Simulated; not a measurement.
# OBr2, a composed functional: a self-consistent calculation at fixed positions

Program: an electronic-structure code (development build), plane waves with its own PAW datasets. The system is an isolated atom, molecule or cluster in a periodic box.

## Input

Lengths are in Å, energies in eV and positions fractional. Keys for the starting density, mixing and convergence are left out.

```yaml
crystal:
  lattice:
    - [10.502453, 0.0, 0.0]
    - [0.0, 10.502453, 0.0]
    - [0.0, 0.0, 10.502453]
  atoms:
    - { symbol: O, position: [0.5, 0.5, 0.5] }
    - { symbol: Br, position: [0.647010151, 0.5, 0.601985428] }
    - { symbol: Br, position: [0.352989849, 0.5, 0.601985428] }
kpoints:
  mp_grid: { grid: [1, 1, 1], shift: [0.0, 0.0, 0.0] }
magnetization:
  spin_polarized: false
scf:
  occupations: { method: fermi_dirac }
  lower_state_search: "off"
hamiltonian:
  pseudopotentials: { kind: paw }
  xc: { exchange: r2scan, correlation: pbesol }
basis:
  ecutwfc: 500
```

## Result

- Free energy: -6163.9670 eV per cell, -2054.6557 eV per atom (its zero depends on the PAW datasets)
- Energy extrapolated to zero smearing: -6163.9670 eV per cell
- Valence electrons: 20
- k-points at the start of the run: 1
- Spin: not polarised

Electrons near each atom are the smooth valence density's integral over a sphere (radii in Å: O 0.95, Br 1.40). The spheres may overlap, only waves up to 11 Å⁻¹ are summed, and the values aren't ionic charges.

| Atom | Electrons |
|---|---|
| O 1 | 5.55 |
| Br 2 | 6.13 |
| Br 3 | 6.13 |

Long-wave Fourier components of the smooth valence density, as its integral over the cell times exp(-iG·r), in electrons:

| h k l | d, Å | Re | Im |
|---|---|---|---|
| 0 0 1 | 10.502 | -16.3 | 7.66 |
| 0 1 0 | 10.502 | -18.7 | 0.00 |
| 1 0 0 | 10.502 | -13.8 | 0.00 |
| 0 1 1 | 7.426 | 15.3 | -7.07 |
| 0 1 -1 | 7.426 | 15.3 | 7.07 |
| 1 0 1 | 7.426 | 11.5 | -4.38 |
| 1 0 -1 | 7.426 | 11.5 | 4.38 |
| 1 1 0 | 7.426 | 13.0 | 0.00 |
| 1 -1 0 | 7.426 | 13.0 | 0.00 |
| 1 1 1 | 6.064 | -10.9 | 4.05 |
| 1 1 -1 | 6.064 | -10.9 | -4.05 |
| 1 -1 1 | 6.064 | -10.9 | 4.05 |
| 1 -1 -1 | 6.064 | -10.9 | -4.05 |
| 0 0 2 | 5.251 | 8.39 | -9.79 |

This state isn't known to be the ground state.
